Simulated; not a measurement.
# Cs4I11BrV4, r2SCAN: a self-consistent calculation at fixed positions

Program: an electronic-structure code (development build), plane waves with its own PAW datasets. The cell is a crystal's, with a point defect. It was generated, and needn't be a real material.

## Input

Lengths are in Å, energies in eV and positions fractional. Keys for the starting density, mixing and convergence are left out.

```yaml
crystal:
  lattice:
    - [4.178928, 6.933328, 0.016685]
    - [-4.021411, 6.85845, 6.642561]
    - [4.272905, -6.971521, 6.910806]
  atoms:
    - { symbol: Cs, position: [0.265393, 0.823595, 0.437608] }
    - { symbol: Cs, position: [0.375161, 0.285187, 0.978693] }
    - { symbol: Cs, position: [0.666973, 0.723909, 0.045236] }
    - { symbol: Cs, position: [0.674659, 0.203449, 0.506671] }
    - { symbol: I, position: [0.144948, 0.733511, 0.069386] }
    - { symbol: I, position: [0.148956, 0.190139, 0.527215] }
    - { symbol: I, position: [0.333126, 0.033528, 0.2202] }
    - { symbol: I, position: [0.333132, 0.553203, 0.688613] }
    - { symbol: I, position: [0.182637, 0.428338, 0.265345] }
    - { symbol: I, position: [0.154753, 0.924953, 0.775326] }
    - { symbol: I, position: [0.836478, 0.804859, 0.481651] }
    - { symbol: I, position: [0.841349, 0.314125, 0.973637] }
    - { symbol: I, position: [0.680915, 0.436762, 0.275437] }
    - { symbol: I, position: [0.665322, 0.972256, 0.782638] }
    - { symbol: I, position: [0.822707, 0.041194, 0.226244] }
    - { symbol: Br, position: [0.84903, 0.522782, 0.717061] }
    - { symbol: V, position: [0.992619, 0.027287, 0.99262] }
    - { symbol: V, position: [0.054974, 0.530004, 0.504652] }
    - { symbol: V, position: [0.002724, 0.256859, 0.261142] }
    - { symbol: V, position: [0.01824, 0.719671, 0.757791] }
kpoints:
  mp_grid: { grid: [3, 2, 2], shift: [0.0, 0.0, 0.5] }
magnetization:
  spin_polarized: false
scf:
  occupations: { method: fermi_dirac }
  lower_state_search: "off"
hamiltonian:
  pseudopotentials: { kind: paw }
  xc: r2scan
basis:
  ecutwfc: 500
```

## Result

- Free energy: -120027.5225 eV per cell, -6001.3761 eV per atom (its zero depends on the PAW datasets)
- Energy extrapolated to zero smearing: -120027.0097 eV per cell
- Valence electrons: 282
- k-points at the start of the run: 6
- Spin: not polarised

Electrons near each atom are the smooth valence density's integral over a sphere (radii in Å: Cs 1.40, I 1.40, Br 1.40, V 1.40). The spheres may overlap, only waves up to 11 Å⁻¹ are summed, and the values aren't ionic charges.

| Atom | Electrons |
|---|---|
| Cs 1 | 6.69 |
| Cs 2 | 6.67 |
| Cs 3 | 6.67 |
| Cs 4 | 6.68 |
| I 5 | 15.12 |
| I 6 | 15.14 |
| I 7 | 15.14 |
| I 8 | 15.21 |
| I 9 | 15.15 |
| I 10 | 15.16 |
| I 11 | 15.15 |
| I 12 | 15.14 |
| I 13 | 15.17 |
| I 14 | 15.11 |
| I 15 | 15.15 |
| Br 16 | 6.05 |
| V 17 | 11.65 |
| V 18 | 11.81 |
| V 19 | 11.89 |
| V 20 | 11.75 |

Long-wave Fourier components of the smooth valence density, as its integral over the cell times exp(-iG·r), in electrons:

| h k l | d, Å | Re | Im |
|---|---|---|---|
| 0 0 1 | 10.015 | -1.73 | -16.9 |
| 0 1 0 | 9.622 | 13.9 | -3.47 |
| 1 0 0 | 7.148 | 64.3 | -10.4 |
| 0 1 -1 | 7.117 | 57.1 | -7.17 |
| 1 1 0 | 6.954 | 13.8 | 13.5 |
| 1 0 -1 | 6.936 | -6.63 | 12.3 |
| 1 1 -1 | 6.923 | 59.9 | -15.2 |
| 0 1 1 | 6.773 | -21.2 | 2.39 |
| 1 0 1 | 5.110 | 2.64 | 6.57 |
| 0 0 2 | 5.008 | -24.5 | -6.73 |
| 1 -1 0 | 4.996 | -6.54 | 4.75 |
| 1 1 1 | 4.973 | 8.49 | -2.54 |
| 1 1 -2 | 4.939 | -12.8 | -2.11 |
| 1 0 -2 | 4.883 | 39.6 | 7.57 |

This state isn't known to be the ground state.
